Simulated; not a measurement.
# KCrF6Cs2, r2SCAN: a self-consistent calculation at fixed positions

Program: an electronic-structure code (development build), plane waves with its own PAW datasets. The cell is strained, with displaced atoms. It was generated, and needn't be a real material.

## Input

Lengths are in Å, energies in eV and positions fractional. Keys for the starting density, mixing and convergence are left out.

```yaml
crystal:
  lattice:
    - [0.018753, 4.537359, 4.669264]
    - [4.519691, 0.057809, 4.630209]
    - [4.620444, 4.599057, -0.042944]
  atoms:
    - { symbol: K, position: [0.502069, 0.501494, 0.487974] }
    - { symbol: Cr, position: [0.004707, 0.995424, 0.991208] }
    - { symbol: F, position: [0.784916, 0.20617, 0.2149] }
    - { symbol: F, position: [0.211927, 0.780175, 0.226741] }
    - { symbol: F, position: [0.214224, 0.77863, 0.805793] }
    - { symbol: F, position: [0.778517, 0.225026, 0.773741] }
    - { symbol: F, position: [0.203985, 0.221605, 0.786995] }
    - { symbol: F, position: [0.780398, 0.787477, 0.205434] }
    - { symbol: Cs, position: [0.255905, 0.243662, 0.250763] }
    - { symbol: Cs, position: [0.742822, 0.762185, 0.75751] }
kpoints:
  mp_grid: { grid: [4, 4, 4], shift: [0.0, 0.0, 0.5] }
magnetization:
  spin_polarized: false
scf:
  occupations: { method: fermi_dirac }
  lower_state_search: "off"
hamiltonian:
  pseudopotentials: { kind: paw }
  xc: r2scan
basis:
  ecutwfc: 500
```

## Result

- Free energy: -21166.5618 eV per cell, -2116.6562 eV per atom (its zero depends on the PAW datasets)
- Energy extrapolated to zero smearing: -21166.3591 eV per cell
- Valence electrons: 83
- k-points at the start of the run: 32
- Spin: not polarised

Electrons near each atom are the smooth valence density's integral over a sphere (radii in Å: K 1.40, Cr 1.40, F 0.96, Cs 1.40). The spheres may overlap, only waves up to 11 Å⁻¹ are summed, and the values aren't ionic charges.

| Atom | Electrons |
|---|---|
| K 1 | 7.87 |
| Cr 2 | 13.84 |
| F 3 | 6.72 |
| F 4 | 6.72 |
| F 5 | 6.75 |
| F 6 | 6.72 |
| F 7 | 6.72 |
| F 8 | 6.71 |
| Cs 9 | 6.68 |
| Cs 10 | 6.68 |

Long-wave Fourier components of the smooth valence density, as its integral over the cell times exp(-iG·r), in electrons:

| h k l | d, Å | Re | Im |
|---|---|---|---|
| 0 0 1 | 5.379 | 14.0 | -0.11 |
| 1 1 1 | 5.313 | 12.9 | 0.33 |
| 1 0 0 | 5.281 | 12.9 | 0.04 |
| 0 1 0 | 5.222 | 13.3 | 0.38 |
| 1 1 0 | 4.671 | 21.3 | 0.59 |
| 0 1 1 | 4.559 | 21.8 | 1.75 |
| 1 0 1 | 4.538 | 20.7 | 0.73 |
| 1 0 -1 | 3.292 | 13.5 | -1.67 |
| 1 1 2 | 3.259 | 12.8 | 2.72 |
| 0 1 -1 | 3.256 | 12.1 | 1.34 |
| 2 1 1 | 3.254 | 12.4 | -1.36 |
| 1 2 1 | 3.234 | 12.7 | 0.08 |
| 1 -1 0 | 3.175 | 12.0 | 0.43 |
| 1 1 -1 | 2.824 | 1.23 | 0.36 |

This state isn't known to be the ground state.
